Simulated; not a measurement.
# H2Dy, r2SCAN +U: a self-consistent calculation at fixed positions

Program: an electronic-structure code (development build), plane waves with its own PAW datasets. The cell is a known structure type with other elements put in, then strained and with its atoms displaced. It was generated, and needn't be a real material.

## Input

Lengths are in Å, energies in eV and positions fractional. Keys for the starting density, mixing and convergence are left out.

```yaml
crystal:
  lattice:
    - [3.453139, -0.014212, 0.008805]
    - [-1.738878, 2.978189, -0.028603]
    - [0.009472, -0.030061, 3.743258]
  atoms:
    - { symbol: H, position: [0.327817, 0.654962, 0.494602] }
    - { symbol: H, position: [0.668179, 0.294154, 0.53548] }
    - { symbol: Dy, position: [0.979194, 0.969072, 0.959313], spin: 5.0 }
kpoints:
  mp_grid: { grid: [6, 6, 5], shift: [0.0, 0.5, 0.5] }
magnetization:
  spin_polarized: true
scf:
  occupations: { method: fermi_dirac, width: 0.0298 }
hamiltonian:
  pseudopotentials: { kind: paw }
  xc: r2scan
  hubbard:
    projectors: all-electron-ortho-atomic
    sites: [{ species: Dy, l: f, u_eff: 2.35 }]
basis:
  ecutwfc: 500
```

## Result

- Free energy: -10649.6717 eV per cell, -3549.8906 eV per atom (its zero depends on the PAW datasets)
- Energy extrapolated to zero smearing: -10649.6657 eV per cell
- Valence electrons: 22
- k-points at the start of the run: 90
- Spin: collinear
- Total spin moment of the cell: about 4.5 μB

Electrons near each atom are the smooth valence density's integral over a sphere (radii in Å: H 0.66, Dy 1.40). The spheres may overlap, only waves up to 11 Å⁻¹ are summed, and the values aren't ionic charges. The spin moments are the program's own, from other spheres that don't overlap.

| Atom | Electrons | Spin moment, μB |
|---|---|---|
| H 1 | 0.58 | -0.02 |
| H 2 | 0.59 | -0.01 |
| Dy 3 | 17.82 | 4.45 |

Eigenvalues of the Hubbard occupation matrices (spin up; spin down):

- Dy 3 4f: 1.00 1.00 1.00 1.00 1.00 1.00 1.00; 0.00 0.00 0.00 0.00 0.58 0.99 0.99

Long-wave Fourier components of the smooth valence density, as the integral over the cell of the density times exp(-iG·r), in electrons:

| h k l | d, Å | Re | Im |
|---|---|---|---|
| 0 0 1 | 3.743 | 12.4 | 3.89 |
| 1 -1 0 | 2.996 | 11.7 | -0.67 |
| 1 0 0 | 2.975 | 11.7 | 1.63 |
| 0 1 0 | 2.971 | 11.6 | 2.31 |
| 1 -1 1 | 2.353 | 11.0 | 1.78 |
| 0 1 -1 | 2.345 | 10.7 | -0.53 |
| 1 0 -1 | 2.333 | 10.9 | -1.19 |
| 1 -1 -1 | 2.325 | 10.3 | -3.23 |
| 1 0 1 | 2.325 | 9.92 | 3.82 |
| 0 1 1 | 2.309 | 9.83 | 4.46 |
| 0 0 2 | 1.871 | 7.69 | 3.77 |
| 2 -1 0 | 1.726 | 7.70 | 0.39 |
| 1 -2 0 | 1.724 | 7.44 | -1.99 |
| 1 1 0 | 1.712 | 7.25 | 2.34 |

This state isn't known to be the ground state. An open f shell has many self-consistent states, and a run often ends in a higher one.
